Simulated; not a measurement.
# Se4Lu2Rb2Pt2S4, r2SCAN: a self-consistent calculation at fixed positions

Program: an electronic-structure code (development build), plane waves with its own PAW datasets. The cell is a stack of two films. It was generated, and needn't be a real material.

## Input

Lengths are in Å, energies in eV and positions fractional. Keys for the starting density, mixing and convergence are left out.

```yaml
crystal:
  lattice:
    - [3.726021, 0.003149, -0.001587]
    - [-1.860283, 3.211891, 0.013376]
    - [-0.011289, 0.103383, 26.579988]
  atoms:
    - { symbol: Se, position: [0.065368, 0.421621, 0.185714] }
    - { symbol: Se, position: [0.753327, 0.817913, 0.517984] }
    - { symbol: Se, position: [0.722744, 0.772693, 0.056912] }
    - { symbol: Se, position: [0.3702, 0.095347, 0.385559] }
    - { symbol: Lu, position: [0.43647, 0.109923, 0.115694] }
    - { symbol: Lu, position: [0.038714, 0.44315, 0.452169] }
    - { symbol: Rb, position: [0.718958, 0.780329, 0.28076] }
    - { symbol: Rb, position: [0.371143, 0.145965, 0.626529] }
    - { symbol: Pt, position: [0.170881, 0.670407, 0.770877] }
    - { symbol: Pt, position: [0.138692, 0.613839, 0.910169] }
    - { symbol: S, position: [0.528156, 0.314931, 0.797078] }
    - { symbol: S, position: [0.554272, 0.348597, 0.947113] }
    - { symbol: S, position: [0.853155, 0.016869, 0.713486] }
    - { symbol: S, position: [0.889791, 0.984049, 0.875426] }
kpoints:
  mp_grid: { grid: [6, 6, 1], shift: [0.0, 0.5, 0.5] }
magnetization:
  spin_polarized: false
scf:
  occupations: { method: fermi_dirac }
  lower_state_search: "off"
hamiltonian:
  pseudopotentials: { kind: paw }
  xc: r2scan
basis:
  ecutwfc: 500
```

## Result

- Free energy: -86665.0561 eV per cell, -6190.3611 eV per atom (its zero depends on the PAW datasets)
- Energy extrapolated to zero smearing: -86664.9830 eV per cell
- Valence electrons: 192
- k-points at the start of the run: 18
- Spin: not polarised

Electrons near each atom are the smooth valence density's integral over a sphere (radii in Å: Se 1.40, Lu 1.40, Rb 1.40, Pt 1.40, S 1.32). The spheres may overlap, only waves up to 11 Å⁻¹ are summed, and the values aren't ionic charges.

| Atom | Electrons |
|---|---|
| Se 1 | 15.16 |
| Se 2 | 15.21 |
| Se 3 | 15.22 |
| Se 4 | 15.19 |
| Lu 5 | 23.00 |
| Lu 6 | 22.91 |
| Rb 7 | 7.48 |
| Rb 8 | 7.50 |
| Pt 9 | 17.30 |
| Pt 10 | 17.58 |
| S 11 | 5.78 |
| S 12 | 5.60 |
| S 13 | 5.31 |
| S 14 | 5.68 |

Long-wave Fourier components of the smooth valence density, as its integral over the cell times exp(-iG·r), in electrons:

| h k l | d, Å | Re | Im |
|---|---|---|---|
| 0 0 1 | 26.579 | 7.94 | -10.3 |
| 0 0 2 | 13.290 | 18.5 | 4.97 |
| 0 0 3 | 8.860 | -41.1 | -39.6 |
| 0 0 4 | 6.645 | -10.6 | 17.3 |
| 0 0 5 | 5.316 | -19.5 | 6.46 |
| 0 0 6 | 4.430 | -30.7 | 15.6 |
| 0 0 7 | 3.797 | -27.2 | -14.5 |
| 0 0 8 | 3.322 | 2.82 | -23.3 |
| 1 0 0 | 3.226 | 9.08 | -13.5 |
| 1 -1 0 | 3.221 | -23.1 | -2.43 |
| 0 1 0 | 3.213 | -4.78 | 5.73 |
| 1 0 1 | 3.204 | -9.65 | 6.81 |
| 1 0 -1 | 3.201 | -18.0 | -12.6 |
| 1 -1 -1 | 3.200 | -1.89 | -7.02 |

This state isn't known to be the ground state.
